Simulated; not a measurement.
# Se4Sn2S8, PBE: a self-consistent calculation at fixed positions

Program: an electronic-structure code (development build), plane waves with its own PAW datasets. The cell is a known structure type with other elements put in, at an estimated volume. It was generated, and needn't be a real material.

## Input

Lengths are in Å, energies in eV and positions fractional. Keys for the starting density, mixing and convergence are left out.

```yaml
crystal:
  lattice:
    - [-9.778242, 0.0, 0.0]
    - [0.0, -5.052794, 3.549452]
    - [0.0, 5.052794, 3.549452]
  atoms:
    - { symbol: Se, position: [0.0, 0.20747, 0.20747] }
    - { symbol: Se, position: [0.5, 0.20747, 0.20747] }
    - { symbol: Se, position: [0.75, 0.47938, 0.85786] }
    - { symbol: Se, position: [0.25, 0.85786, 0.47938] }
    - { symbol: Sn, position: [0.75, 0.90394, 0.45694] }
    - { symbol: Sn, position: [0.25, 0.45694, 0.90394] }
    - { symbol: S, position: [0.9438, 0.09856, 0.64564] }
    - { symbol: S, position: [0.0562, 0.64564, 0.09856] }
    - { symbol: S, position: [0.5562, 0.09856, 0.64564] }
    - { symbol: S, position: [0.4438, 0.64564, 0.09856] }
    - { symbol: S, position: [0.75, 0.5092, 0.3848] }
    - { symbol: S, position: [0.25, 0.3848, 0.5092] }
    - { symbol: S, position: [0.75, 0.9522, 0.0936] }
    - { symbol: S, position: [0.25, 0.0936, 0.9522] }
kpoints:
  mp_grid: { grid: [2, 3, 3], shift: [0.0, 0.5, 0.5] }
magnetization:
  spin_polarized: false
scf:
  occupations: { method: fermi_dirac, width: 0.0775 }
  lower_state_search: "off"
hamiltonian:
  pseudopotentials: { kind: paw }
  xc: pbe
basis:
  ecutwfc: 420
```

## Result

- Free energy: -41134.8469 eV per cell, -2938.2033 eV per atom (its zero depends on the PAW datasets)
- Energy extrapolated to zero smearing: -41134.7606 eV per cell
- Valence electrons: 140
- k-points at the start of the run: 8
- Spin: not polarised

Electrons near each atom are the smooth valence density's integral over a sphere (radii in Å: Se 1.40, Sn 1.40, S 1.32). The spheres may overlap, only waves up to 11 Å⁻¹ are summed, and the values aren't ionic charges.

| Atom | Electrons |
|---|---|
| Se 1 | 14.48 |
| Se 2 | 14.48 |
| Se 3 | 14.49 |
| Se 4 | 14.49 |
| Sn 5 | 12.60 |
| Sn 6 | 12.60 |
| S 7 | 5.14 |
| S 8 | 5.14 |
| S 9 | 5.14 |
| S 10 | 5.14 |
| S 11 | 5.14 |
| S 12 | 5.14 |
| S 13 | 5.14 |
| S 14 | 5.14 |

Long-wave Fourier components of the smooth valence density, as its integral over the cell times exp(-iG·r), in electrons:

| h k l | d, Å | Re | Im |
|---|---|---|---|
| 0 0 1 | 5.809 | 2.76 | -16.6 |
| 0 1 0 | 5.809 | 2.76 | -16.6 |
| 0 1 -1 | 5.053 | -18.6 | 0.00 |
| 1 0 1 | 4.994 | -0.46 | -1.49 |
| 1 0 -1 | 4.994 | 0.46 | -1.49 |
| 1 1 0 | 4.994 | 0.46 | 1.49 |
| 1 -1 0 | 4.994 | -0.46 | 1.49 |
| 2 0 0 | 4.889 | -25.7 | 0.00 |
| 1 1 -1 | 4.489 | -10.1 | 0.00 |
| 1 -1 1 | 4.489 | 10.1 | 0.00 |
| 2 0 1 | 3.741 | 13.1 | -30.0 |
| 2 0 -1 | 3.741 | 13.1 | 30.0 |
| 2 1 0 | 3.741 | 13.1 | -30.0 |
| 2 -1 0 | 3.741 | 13.1 | 30.0 |

This state isn't known to be the ground state.
